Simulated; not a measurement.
# Yb2Si2O7, PBE: a self-consistent calculation at fixed positions

Program: an electronic-structure code (development build), plane waves with its own PAW datasets. The cell is strained, with displaced atoms. It was generated, and needn't be a real material.

## Input

Lengths are in Å, energies in eV and positions fractional. Keys for the starting density, mixing and convergence are left out.

```yaml
crystal:
  lattice:
    - [3.45142, 4.508563, 0.000651]
    - [3.461302, -4.516137, 0.021001]
    - [0.988877, 0.009444, -4.677208]
  atoms:
    - { symbol: Yb, position: [0.334271, 0.721226, 0.014966] }
    - { symbol: Yb, position: [0.674456, 0.270569, 0.013815] }
    - { symbol: Si, position: [0.217475, 0.231155, 0.537729] }
    - { symbol: Si, position: [0.769954, 0.791226, 0.430998] }
    - { symbol: O, position: [0.017639, 0.029437, 0.523795] }
    - { symbol: O, position: [0.375841, 0.395162, 0.289863] }
    - { symbol: O, position: [0.658279, 0.650153, 0.697802] }
    - { symbol: O, position: [0.377503, 0.079031, 0.793104] }
    - { symbol: O, position: [0.921588, 0.591371, 0.222829] }
    - { symbol: O, position: [0.611898, 0.928045, 0.212612] }
    - { symbol: O, position: [0.074753, 0.415928, 0.734567] }
kpoints:
  mp_grid: { grid: [4, 4, 4], shift: [0.5, 0.0, 0.5] }
magnetization:
  spin_polarized: false
scf:
  occupations: { method: fermi_dirac }
  lower_state_search: "off"
hamiltonian:
  pseudopotentials: { kind: paw }
  xc: pbe
basis:
  ecutwfc: 420
```

## Result

- Free energy: -32842.5098 eV per cell, -2985.6827 eV per atom (its zero depends on the PAW datasets)
- Energy extrapolated to zero smearing: -32842.2203 eV per cell
- Valence electrons: 98
- k-points at the start of the run: 32
- Spin: not polarised

Electrons near each atom are the smooth valence density's integral over a sphere (radii in Å: Yb 1.40, Si 1.40, O 0.95). The spheres may overlap, only waves up to 11 Å⁻¹ are summed, and the values aren't ionic charges.

| Atom | Electrons |
|---|---|
| Yb 1 | 22.17 |
| Yb 2 | 22.20 |
| Si 3 | 8.17 |
| Si 4 | 6.70 |
| O 5 | 6.06 |
| O 6 | 6.01 |
| O 7 | 6.01 |
| O 8 | 5.75 |
| O 9 | 5.63 |
| O 10 | 5.91 |
| O 11 | 5.67 |

Long-wave Fourier components of the smooth valence density, as its integral over the cell times exp(-iG·r), in electrons:

| h k l | d, Å | Re | Im |
|---|---|---|---|
| 0 1 0 | 5.422 | -7.41 | -0.17 |
| 1 0 0 | 5.406 | -18.9 | 0.50 |
| 0 0 1 | 4.680 | 30.2 | -3.13 |
| 1 -1 0 | 4.512 | -20.2 | 2.41 |
| 1 0 1 | 3.870 | -18.3 | 4.76 |
| 0 1 1 | 3.863 | -3.12 | 2.94 |
| 1 1 0 | 3.384 | 14.8 | -1.19 |
| 0 1 -1 | 3.291 | -10.1 | -0.99 |
| 1 0 -1 | 3.280 | -25.5 | -2.38 |
| 1 -1 1 | 3.256 | -36.0 | 2.52 |
| 1 -1 -1 | 3.241 | -38.9 | -3.61 |
| 1 1 1 | 3.054 | 38.0 | -2.52 |
| 1 -2 0 | 2.752 | 21.3 | -1.67 |
| 2 -1 0 | 2.746 | 24.4 | -2.45 |

This state isn't known to be the ground state.
